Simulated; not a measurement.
# Li4Al4O8, PBE: a self-consistent calculation at fixed positions

Program: an electronic-structure code (development build), plane waves with its own PAW datasets. The cell is strained, with displaced atoms. It was generated, and needn't be a real material.

## Input

Lengths are in Å, energies in eV and positions fractional. Keys for the starting density, mixing and convergence are left out.

```yaml
crystal:
  lattice:
    - [4.971038, 0.105429, 0.085268]
    - [0.105429, 5.025085, 0.129071]
    - [0.103633, 0.156872, 6.144532]
  atoms:
    - { symbol: Li, position: [0.838442, 0.821822, 0.998817] }
    - { symbol: Li, position: [0.700608, 0.306102, 0.261532] }
    - { symbol: Li, position: [0.188577, 0.195643, 0.505311] }
    - { symbol: Li, position: [0.321255, 0.690684, 0.721845] }
    - { symbol: Al, position: [0.163426, 0.181831, 0.017968] }
    - { symbol: Al, position: [0.325465, 0.660013, 0.254253] }
    - { symbol: Al, position: [0.82626, 0.809777, 0.498418] }
    - { symbol: Al, position: [0.672111, 0.346826, 0.753446] }
    - { symbol: O, position: [0.332801, 0.274026, 0.773988] }
    - { symbol: O, position: [0.222943, 0.81838, 0.011506] }
    - { symbol: O, position: [0.653341, 0.735426, 0.276596] }
    - { symbol: O, position: [0.77611, 0.164314, 0.517669] }
    - { symbol: O, position: [0.839264, 0.220644, 0.974042] }
    - { symbol: O, position: [0.719856, 0.655814, 0.730054] }
    - { symbol: O, position: [0.13856, 0.785384, 0.500608] }
    - { symbol: O, position: [0.267898, 0.345155, 0.230163] }
kpoints:
  mp_grid: { grid: [4, 4, 3], shift: [0.0, 0.0, 0.0] }
magnetization:
  spin_polarized: false
scf:
  occupations: { method: cold, width: 0.0874 }
  lower_state_search: "off"
hamiltonian:
  pseudopotentials: { kind: paw }
  xc: pbe
basis:
  ecutwfc: 420
```

## Result

- Free energy: -7528.6156 eV per cell, -470.5385 eV per atom (its zero depends on the PAW datasets)
- Energy extrapolated to zero smearing: -7528.6156 eV per cell
- Valence electrons: 72
- k-points at the start of the run: 26
- Spin: not polarised

Electrons near each atom are the smooth valence density's integral over a sphere (radii in Å: Li 1.40, Al 1.40, O 0.95). The spheres may overlap, only waves up to 11 Å⁻¹ are summed, and the values aren't ionic charges.

| Atom | Electrons |
|---|---|
| Li 1 | 3.72 |
| Li 2 | 3.95 |
| Li 3 | 3.80 |
| Li 4 | 4.26 |
| Al 5 | 5.03 |
| Al 6 | 4.99 |
| Al 7 | 5.83 |
| Al 8 | 5.43 |
| O 9 | 5.89 |
| O 10 | 5.85 |
| O 11 | 5.91 |
| O 12 | 5.87 |
| O 13 | 5.96 |
| O 14 | 6.00 |
| O 15 | 5.96 |
| O 16 | 5.96 |

Long-wave Fourier components of the smooth valence density, as the integral over the cell of the density times exp(-iG·r), in electrons:

| h k l | d, Å | Re | Im |
|---|---|---|---|
| 0 0 1 | 6.136 | -0.81 | 1.13 |
| 0 1 0 | 5.017 | -0.48 | 0.23 |
| 1 0 0 | 4.966 | 1.26 | 0.13 |
| 0 1 1 | 3.983 | 0.72 | -1.95 |
| 1 0 1 | 3.923 | -0.90 | -2.17 |
| 1 0 -1 | 3.800 | 1.06 | -2.39 |
| 0 1 -1 | 3.792 | -1.20 | -1.62 |
| 1 1 0 | 3.604 | 5.68 | 0.72 |
| 1 -1 0 | 3.459 | 5.16 | 0.95 |
| 1 1 1 | 3.192 | 0.98 | -2.12 |
| 0 0 2 | 3.068 | 0.49 | -0.17 |
| 1 1 -1 | 3.030 | -0.30 | -3.79 |
| 1 -1 -1 | 3.029 | -5.79 | 0.68 |
| 1 -1 1 | 2.998 | 4.53 | 0.87 |

This state isn't known to be the ground state.
